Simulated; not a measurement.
# Si2ErZn2, r2SCAN: a self-consistent calculation at fixed positions

Program: an electronic-structure code (development build), plane waves with its own PAW datasets. The cell is a known structure type with other elements put in, then strained and with its atoms displaced. It was generated, and needn't be a real material.

## Input

Lengths are in Å, energies in eV and positions fractional. Keys for the starting density, mixing and convergence are left out.

```yaml
crystal:
  lattice:
    - [-0.054508, 4.067997, 0.014399]
    - [4.09795, -0.054508, -0.112108]
    - [2.166183, 1.98819, -5.322973]
  atoms:
    - { symbol: Si, position: [0.374454, 0.406933, 0.234256] }
    - { symbol: Si, position: [0.613346, 0.625124, 0.771391] }
    - { symbol: Er, position: [0.99683, 0.006077, 0.999488] }
    - { symbol: Zn, position: [0.757559, 0.26162, 0.499977] }
    - { symbol: Zn, position: [0.247196, 0.748746, 0.500699] }
kpoints:
  mp_grid: { grid: [5, 5, 4], shift: [0.5, 0.0, 0.5] }
magnetization:
  spin_polarized: false
scf:
  occupations: { method: fermi_dirac }
  lower_state_search: standard
hamiltonian:
  pseudopotentials: { kind: paw }
  xc: r2scan
basis:
  ecutwfc: 500
```

## Result

- Free energy: -20028.0970 eV per cell, -4005.6194 eV per atom (its zero depends on the PAW datasets)
- Energy extrapolated to zero smearing: -20027.9135 eV per cell
- Valence electrons: 54
- k-points at the start of the run: 50
- Spin: not polarised

Electrons near each atom are the smooth valence density's integral over a sphere (radii in Å: Si 1.40, Er 1.40, Zn 1.40). The spheres may overlap, only waves up to 11 Å⁻¹ are summed, and the values aren't ionic charges.

| Atom | Electrons |
|---|---|
| Si 1 | 3.53 |
| Si 2 | 3.53 |
| Er 3 | 19.99 |
| Zn 4 | 11.52 |
| Zn 5 | 11.51 |

Long-wave Fourier components of the smooth valence density, as its integral over the cell times exp(-iG·r), in electrons:

| h k l | d, Å | Re | Im |
|---|---|---|---|
| 0 0 1 | 5.268 | -1.63 | 0.10 |
| 0 1 1 | 3.887 | 14.8 | -0.28 |
| 1 0 0 | 3.802 | 14.5 | 0.22 |
| 1 0 1 | 3.787 | 13.2 | 0.34 |
| 0 1 0 | 3.746 | 12.9 | -0.32 |
| 1 -1 0 | 2.924 | -0.46 | 0.82 |
| 1 1 1 | 2.847 | -0.59 | 0.46 |
| 0 1 2 | 2.740 | 14.2 | -0.56 |
| 1 0 -1 | 2.666 | 13.8 | 0.28 |
| 1 0 2 | 2.650 | 14.6 | 0.35 |
| 0 0 2 | 2.634 | 27.5 | 0.07 |
| 1 -1 -1 | 2.604 | 28.8 | 1.03 |
| 0 1 -1 | 2.596 | 14.5 | -0.62 |
| 1 1 2 | 2.541 | 28.2 | -0.95 |

This state isn't known to be the ground state.
